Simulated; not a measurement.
# F6CoSn, r2SCAN: a self-consistent calculation at fixed positions

Program: an electronic-structure code (development build), plane waves with its own PAW datasets. The cell is strained, with displaced atoms. It was generated, and needn't be a real material.

## Input

Lengths are in Å, energies in eV and positions fractional. Keys for the starting density, mixing and convergence are left out.

```yaml
crystal:
  lattice:
    - [5.40972, -0.022102, -0.027933]
    - [-2.724001, 4.676507, 0.037173]
    - [-0.012135, -3.086417, 4.737601]
  atoms:
    - { symbol: F, position: [0.424601, 0.254613, 0.243705] }
    - { symbol: F, position: [0.062737, 0.434979, 0.270101] }
    - { symbol: F, position: [0.801388, 0.804553, 0.226467] }
    - { symbol: F, position: [0.615441, 0.785375, 0.76641] }
    - { symbol: F, position: [0.995489, 0.596988, 0.758091] }
    - { symbol: F, position: [0.190861, 0.158156, 0.772174] }
    - { symbol: Co, position: [0.492585, 0.977822, 0.487857] }
    - { symbol: Sn, position: [0.034061, 0.026532, 0.013922] }
kpoints:
  mp_grid: { grid: [4, 5, 4], shift: [0.5, 0.0, 0.0] }
magnetization:
  spin_polarized: true
scf:
  occupations: { method: fermi_dirac }
hamiltonian:
  pseudopotentials: { kind: paw }
  xc: r2scan
basis:
  ecutwfc: 500
```

## Result

- Free energy: -16028.1600 eV per cell, -2003.5200 eV per atom (its zero depends on the PAW datasets)
- Energy extrapolated to zero smearing: -16028.1600 eV per cell
- Valence electrons: 73
- k-points at the start of the run: 40
- Spin: collinear
- Total spin moment of the cell: about 3.0 μB

Electrons near each atom are the smooth valence density's integral over a sphere (radii in Å: F 0.96, Co 1.39, Sn 1.40). The spheres may overlap, only waves up to 11 Å⁻¹ are summed, and the values aren't ionic charges. The spin moments are the program's own, from other spheres that don't overlap.

| Atom | Electrons | Spin moment, μB |
|---|---|---|
| F 1 | 6.77 | 0.01 |
| F 2 | 6.75 | 0.02 |
| F 3 | 6.69 | 0.02 |
| F 4 | 6.71 | 0.02 |
| F 5 | 6.73 | 0.01 |
| F 6 | 6.79 | 0.01 |
| Co 7 | 15.19 | 2.75 |
| Sn 8 | 13.19 | 0.00 |

Long-wave Fourier components of the smooth valence density, as the integral over the cell of the density times exp(-iG·r), in electrons:

| h k l | d, Å | Re | Im |
|---|---|---|---|
| 0 0 1 | 4.753 | -1.55 | -1.93 |
| 1 -1 0 | 4.479 | 5.42 | 0.45 |
| 1 0 0 | 4.427 | 2.04 | -3.62 |
| 0 1 -1 | 4.421 | 4.99 | -4.12 |
| 0 1 0 | 3.921 | 18.7 | 1.94 |
| 1 0 -1 | 3.910 | 20.4 | -2.62 |
| 1 -1 1 | 3.897 | 24.0 | -2.91 |
| 1 -1 -1 | 2.859 | 22.8 | -1.51 |
| 1 0 1 | 2.827 | 20.5 | 1.26 |
| 0 1 -2 | 2.819 | 21.7 | -0.22 |
| 1 -2 1 | 2.706 | 6.16 | 1.12 |
| 2 -1 0 | 2.705 | 6.09 | 0.13 |
| 1 1 -1 | 2.687 | 5.42 | -0.84 |
| 0 1 1 | 2.444 | -9.00 | -0.68 |

This state isn't known to be the ground state.
